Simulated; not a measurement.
# Rb2YBr6Na, PBE: a self-consistent calculation at fixed positions

Program: an electronic-structure code (development build), plane waves with its own PAW datasets. The cell is a known structure type with other elements put in, at an estimated volume. It was generated, and needn't be a real material.

## Input

Lengths are in Å, energies in eV and positions fractional. Keys for the starting density, mixing and convergence are left out.

```yaml
crystal:
  lattice:
    - [0.0, 5.564396, 5.564396]
    - [5.564396, 0.0, 5.564396]
    - [5.564396, 5.564396, 0.0]
  atoms:
    - { symbol: Rb, position: [0.25, 0.25, 0.25] }
    - { symbol: Rb, position: [0.75, 0.75, 0.75] }
    - { symbol: "Y", position: [0.0, 0.0, 0.0] }
    - { symbol: Br, position: [0.7561, 0.2439, 0.2439] }
    - { symbol: Br, position: [0.2439, 0.7561, 0.2439] }
    - { symbol: Br, position: [0.2439, 0.7561, 0.7561] }
    - { symbol: Br, position: [0.7561, 0.2439, 0.7561] }
    - { symbol: Br, position: [0.2439, 0.2439, 0.7561] }
    - { symbol: Br, position: [0.7561, 0.7561, 0.2439] }
    - { symbol: Na, position: [0.5, 0.5, 0.5] }
kpoints:
  mp_grid: { grid: [3, 3, 3], shift: [0.0, 0.0, 0.0] }
magnetization:
  spin_polarized: false
scf:
  occupations: { method: cold, width: 0.0403 }
  lower_state_search: "off"
hamiltonian:
  pseudopotentials: { kind: paw }
  xc: pbe
basis:
  ecutwfc: 420
```

## Result

- Free energy: -28586.8232 eV per cell, -2858.6823 eV per atom (its zero depends on the PAW datasets)
- Energy extrapolated to zero smearing: -28586.8232 eV per cell
- Valence electrons: 80
- k-points at the start of the run: 4
- Spin: not polarised

Electrons near each atom are the smooth valence density's integral over a sphere (radii in Å: Rb 1.40, Y 1.40, Br 1.40, Na 1.40). The spheres may overlap, only waves up to 11 Å⁻¹ are summed, and the values aren't ionic charges.

| Atom | Electrons |
|---|---|
| Rb 1 | 7.42 |
| Rb 2 | 7.42 |
| Y 3 | 8.91 |
| Br 4 | 6.14 |
| Br 5 | 6.14 |
| Br 6 | 6.14 |
| Br 7 | 6.14 |
| Br 8 | 6.14 |
| Br 9 | 6.14 |
| Na 10 | 8.30 |

Long-wave Fourier components of the smooth valence density, as its integral over the cell times exp(-iG·r), in electrons:

| h k l | d, Å | Re | Im |
|---|---|---|---|
| 0 1 0 | 6.425 | 2.10 | 0.00 |
| 1 0 0 | 6.425 | 2.10 | 0.00 |
| 0 0 1 | 6.425 | 2.10 | 0.00 |
| 1 1 1 | 6.425 | 2.10 | 0.00 |
| 0 1 1 | 5.564 | 13.7 | 0.00 |
| 1 0 1 | 5.564 | 13.7 | 0.00 |
| 1 1 0 | 5.564 | 13.7 | 0.00 |
| 0 1 -1 | 3.935 | 16.4 | 0.00 |
| 1 0 -1 | 3.935 | 16.4 | 0.00 |
| 1 1 2 | 3.935 | 16.4 | 0.00 |
| 1 2 1 | 3.935 | 16.4 | 0.00 |
| 1 -1 0 | 3.935 | 16.4 | 0.00 |
| 2 1 1 | 3.935 | 16.4 | 0.00 |
| 0 2 1 | 3.356 | -1.34 | 0.00 |

This state isn't known to be the ground state.
